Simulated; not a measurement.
# KFe, PBE: a self-consistent calculation at fixed positions

Program: an electronic-structure code (development build), plane waves with its own PAW datasets. The cell is a known structure type with other elements put in, then strained and with its atoms displaced. It was generated, and needn't be a real material.

## Input

Lengths are in Å, energies in eV and positions fractional. Keys for the starting density, mixing and convergence are left out.

```yaml
crystal:
  lattice:
    - [-0.085132, 2.544461, 2.475614]
    - [2.689074, -0.101692, 2.492175]
    - [2.660204, 2.532152, -0.072823]
  atoms:
    - { symbol: K, position: [0.975447, 0.007985, 0.993818] }
    - { symbol: Fe, position: [0.460789, 0.527291, 0.526429] }
kpoints:
  mp_grid: { grid: [6, 6, 6], shift: [0.0, 0.0, 0.5] }
magnetization:
  spin_polarized: false
scf:
  occupations: { method: fermi_dirac }
  lower_state_search: "off"
hamiltonian:
  pseudopotentials: { kind: paw }
  xc: pbe
basis:
  ecutwfc: 420
```

## Result

- Free energy: -6011.8773 eV per cell, -3005.9386 eV per atom (its zero depends on the PAW datasets)
- Energy extrapolated to zero smearing: -6011.7583 eV per cell
- Valence electrons: 25
- k-points at the start of the run: 108
- Spin: not polarised

Electrons near each atom are the smooth valence density's integral over a sphere (radii in Å: K 1.40, Fe 1.40). The spheres may overlap, only waves up to 11 Å⁻¹ are summed, and the values aren't ionic charges.

| Atom | Electrons |
|---|---|
| K 1 | 8.33 |
| Fe 2 | 15.40 |

Long-wave Fourier components of the smooth valence density, as its integral over the cell times exp(-iG·r), in electrons:

| h k l | d, Å | Re | Im |
|---|---|---|---|
| 0 1 0 | 3.064 | -6.36 | 1.72 |
| 1 0 0 | 3.033 | -6.21 | -2.03 |
| 0 0 1 | 3.023 | -6.33 | 2.09 |
| 1 1 1 | 2.909 | -6.42 | 1.71 |
| 0 1 1 | 2.715 | 14.7 | -3.63 |
| 1 0 1 | 2.586 | 14.6 | 1.66 |
| 1 1 0 | 2.519 | 14.3 | 1.20 |
| 1 -1 0 | 1.915 | 10.1 | 3.86 |
| 1 0 -1 | 1.868 | 9.84 | 3.48 |
| 0 1 -1 | 1.837 | 10.3 | -0.26 |
| 1 1 2 | 1.833 | 9.99 | -1.54 |
| 1 2 1 | 1.826 | 9.94 | -1.79 |
| 2 1 1 | 1.773 | 9.62 | 1.83 |
| 1 -1 -1 | 1.643 | -3.88 | -3.47 |

This state isn't known to be the ground state.
